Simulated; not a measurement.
# Ba2BiYO6, HSE06: a self-consistent calculation at fixed positions

Program: an electronic-structure code (development build), plane waves with its own PAW datasets. The cell is strained, with displaced atoms. It was generated, and needn't be a real material.

## Input

Lengths are in Å, energies in eV and positions fractional. Keys for the starting density, mixing and convergence are left out.

```yaml
crystal:
  lattice:
    - [0.09399, 4.440094, 4.346511]
    - [4.5252, 0.016458, 4.424042]
    - [4.427148, 4.419573, 0.114511]
  atoms:
    - { symbol: Ba, position: [0.234728, 0.252975, 0.241418] }
    - { symbol: Ba, position: [0.784134, 0.700729, 0.744158] }
    - { symbol: Bi, position: [0.991328, 0.039482, 0.992995] }
    - { symbol: "Y", position: [0.495266, 0.528799, 0.479723] }
    - { symbol: O, position: [0.724576, 0.259456, 0.248598] }
    - { symbol: O, position: [0.254228, 0.761503, 0.206081] }
    - { symbol: O, position: [0.19788, 0.788382, 0.724252] }
    - { symbol: O, position: [0.756631, 0.228014, 0.763112] }
    - { symbol: O, position: [0.280441, 0.26911, 0.698061] }
    - { symbol: O, position: [0.747158, 0.719366, 0.265517] }
kpoints:
  mp_grid: { grid: [2, 2, 2], shift: [0, 0, 0] }
magnetization:
  spin_polarized: false
scf:
  occupations: { method: cold, width: 0.0147 }
hamiltonian:
  pseudopotentials: { kind: paw }
  xc: hse06
basis:
  ecutwfc: 420
```

## Result

The hybrid ran on the mesh above. Its free energy and density were then corrected to a 4×4×4 mesh, by adding the change that a PBE run showed between the two meshes.

- Free energy: -31570.2069 eV per cell, -3157.0207 eV per atom (its zero depends on the PAW datasets)
- Valence electrons: 82
- k-points at the start of the run: 8
- Spin: not polarised

Electrons near each atom are the smooth valence density's integral over a sphere (radii in Å: Ba 1.40, Bi 1.40, Y 1.40, O 0.95). The spheres may overlap, only waves up to 11 Å⁻¹ are summed, and the values aren't ionic charges.

| Atom | Electrons |
|---|---|
| Ba 1 | 7.29 |
| Ba 2 | 7.31 |
| Bi 3 | 12.85 |
| Y 4 | 9.44 |
| O 5 | 5.67 |
| O 6 | 5.65 |
| O 7 | 5.62 |
| O 8 | 5.65 |
| O 9 | 5.67 |
| O 10 | 5.72 |

Long-wave Fourier components of the smooth valence density, as the integral over the cell of the density times exp(-iG·r), in electrons:

| h k l | d, Å | Re | Im |
|---|---|---|---|
| 1 1 1 | 5.159 | 2.79 | -1.49 |
| 0 1 0 | 5.132 | 1.44 | -1.73 |
| 1 0 0 | 5.012 | 5.12 | 0.56 |
| 0 0 1 | 4.981 | 2.23 | -0.59 |
| 0 1 1 | 4.426 | 17.2 | -0.95 |
| 1 0 1 | 4.421 | 16.8 | 5.48 |
| 1 1 0 | 4.325 | 17.2 | -2.55 |
| 1 2 1 | 3.163 | 10.7 | -2.31 |
| 1 -1 0 | 3.130 | 11.4 | -1.95 |
| 1 1 2 | 3.126 | 12.1 | -1.53 |
| 2 1 1 | 3.105 | 10.5 | 3.21 |
| 0 1 -1 | 3.079 | 11.2 | -4.17 |
| 1 0 -1 | 3.028 | 11.2 | -2.03 |
| 1 2 2 | 2.697 | 2.79 | -1.96 |

This state isn't known to be the ground state.
